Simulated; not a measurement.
# KAl, r2SCAN: a self-consistent calculation at fixed positions

Program: an electronic-structure code (development build), plane waves with its own PAW datasets. The cell is a known structure type with other elements put in, at an estimated volume. It was generated, and needn't be a real material.

## Input

Lengths are in Å, energies in eV and positions fractional. Keys for the starting density, mixing and convergence are left out.

```yaml
crystal:
  lattice:
    - [0.0, 2.997353, 2.997353]
    - [2.997353, 0.0, 2.997353]
    - [2.997353, 2.997353, 0.0]
  atoms:
    - { symbol: K, position: [0.0, 0.0, 0.0] }
    - { symbol: Al, position: [0.5, 0.5, 0.5] }
kpoints:
  mp_grid: { grid: [5, 5, 5], shift: [0.0, 0.0, 0.0] }
magnetization:
  spin_polarized: false
scf:
  occupations: { method: fermi_dirac }
  lower_state_search: "off"
hamiltonian:
  pseudopotentials: { kind: paw }
  xc: r2scan
basis:
  ecutwfc: 500
```

## Result

- Free energy: -2080.2468 eV per cell, -1040.1234 eV per atom (its zero depends on the PAW datasets)
- Energy extrapolated to zero smearing: -2080.2175 eV per cell
- Valence electrons: 12
- k-points at the start of the run: 10
- Spin: not polarised

Electrons near each atom are the smooth valence density's integral over a sphere (radii in Å: K 1.40, Al 1.40). The spheres may overlap, only waves up to 11 Å⁻¹ are summed, and the values aren't ionic charges.

| Atom | Electrons |
|---|---|
| K 1 | 8.01 |
| Al 2 | 1.81 |

Long-wave Fourier components of the smooth valence density, as its integral over the cell times exp(-iG·r), in electrons:

| h k l | d, Å | Re | Im |
|---|---|---|---|
| 0 0 1 | 3.461 | 4.86 | 0.00 |
| 0 1 0 | 3.461 | 4.86 | 0.00 |
| 1 0 0 | 3.461 | 4.86 | 0.00 |
| 1 1 1 | 3.461 | 4.86 | 0.00 |
| 0 1 1 | 2.997 | 5.42 | 0.00 |
| 1 0 1 | 2.997 | 5.42 | 0.00 |
| 1 1 0 | 2.997 | 5.42 | 0.00 |
| 1 2 1 | 2.119 | 3.26 | 0.00 |
| 2 1 1 | 2.119 | 3.26 | 0.00 |
| 0 1 -1 | 2.119 | 3.26 | 0.00 |
| 1 0 -1 | 2.119 | 3.26 | 0.00 |
| 1 1 2 | 2.119 | 3.26 | 0.00 |
| 1 -1 0 | 2.119 | 3.26 | 0.00 |
| 1 1 -1 | 1.808 | 2.51 | 0.00 |

This state isn't known to be the ground state.
